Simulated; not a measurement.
# PrRh3B2, PBE +U: a self-consistent calculation at fixed positions

Program: an electronic-structure code (development build), plane waves with its own PAW datasets. The cell is strained, with displaced atoms. It was generated, and needn't be a real material.

## Input

Lengths are in Å, energies in eV and positions fractional. Keys for the starting density, mixing and convergence are left out.

```yaml
crystal:
  lattice:
    - [2.716024, 4.669984, -0.002862]
    - [-2.613568, 4.610831, 0.031955]
    - [-0.019794, 0.009549, 3.113435]
  atoms:
    - { symbol: Pr, position: [0.998968, 0.002238, 0.000511], spin: 2.0 }
    - { symbol: Rh, position: [0.520372, 0.486848, 0.48542], spin: 1.0 }
    - { symbol: Rh, position: [0.493426, 0.014491, 0.513025], spin: 1.0 }
    - { symbol: Rh, position: [0.001786, 0.483876, 0.491437], spin: 1.0 }
    - { symbol: B, position: [0.326814, 0.354103, 0.989628] }
    - { symbol: B, position: [0.673744, 0.66247, 0.00423] }
kpoints:
  mp_grid: { grid: [4, 4, 6], shift: [0.5, 0.5, 0.0] }
magnetization:
  spin_polarized: true
scf:
  occupations: { method: fermi_dirac }
hamiltonian:
  pseudopotentials: { kind: paw }
  xc: pbe
  hubbard:
    projectors: atomic
    sites:
      - { species: Pr, l: f, u_eff: 7.47 }
      - { species: Rh, l: d, u_eff: 3.88 }
basis:
  ecutwfc: 420
```

## Result

- Free energy: -26452.4434 eV per cell, -4408.7406 eV per atom (its zero depends on the PAW datasets)
- Energy extrapolated to zero smearing: -26452.4109 eV per cell
- Valence electrons: 70
- k-points at the start of the run: 48
- Spin: collinear
- Total spin moment of the cell: about 2.1 μB

Electrons near each atom are the smooth valence density's integral over a sphere (radii in Å: Pr 1.40, Rh 1.40, B 1.15). The spheres may overlap, only waves up to 11 Å⁻¹ are summed, and the values aren't ionic charges. The spin moments are the program's own, from other spheres that don't overlap.

| Atom | Electrons | Spin moment, μB |
|---|---|---|
| Pr 1 | 10.53 | 2.05 |
| Rh 2 | 16.88 | -0.01 |
| Rh 3 | 16.81 | -0.02 |
| Rh 4 | 16.88 | -0.01 |
| B 5 | 3.03 | 0.00 |
| B 6 | 3.00 | 0.00 |

Long-wave Fourier components of the smooth valence density, as the integral over the cell of the density times exp(-iG·r), in electrons:

| h k l | d, Å | Re | Im |
|---|---|---|---|
| 1 0 0 | 4.666 | -6.98 | 1.11 |
| 1 1 0 | 4.639 | -7.05 | -1.16 |
| 0 1 0 | 4.577 | -7.43 | -3.81 |
| 0 0 1 | 3.113 | -24.5 | -0.67 |
| 2 1 0 | 2.701 | -2.85 | 0.71 |
| 1 -1 0 | 2.664 | -3.14 | -1.99 |
| 1 2 0 | 2.650 | -3.17 | 2.48 |
| 1 0 -1 | 2.599 | 12.5 | -0.22 |
| 1 1 1 | 2.593 | 12.5 | -0.34 |
| 0 1 1 | 2.591 | 12.6 | 4.67 |
| 1 0 1 | 2.580 | 12.8 | -1.13 |
| 1 1 -1 | 2.578 | 12.9 | 1.98 |
| 0 1 -1 | 2.557 | 12.3 | 0.46 |
| 2 0 0 | 2.333 | 27.2 | -1.54 |

This state isn't known to be the ground state. An open f shell has many self-consistent states, and a run often ends in a higher one.
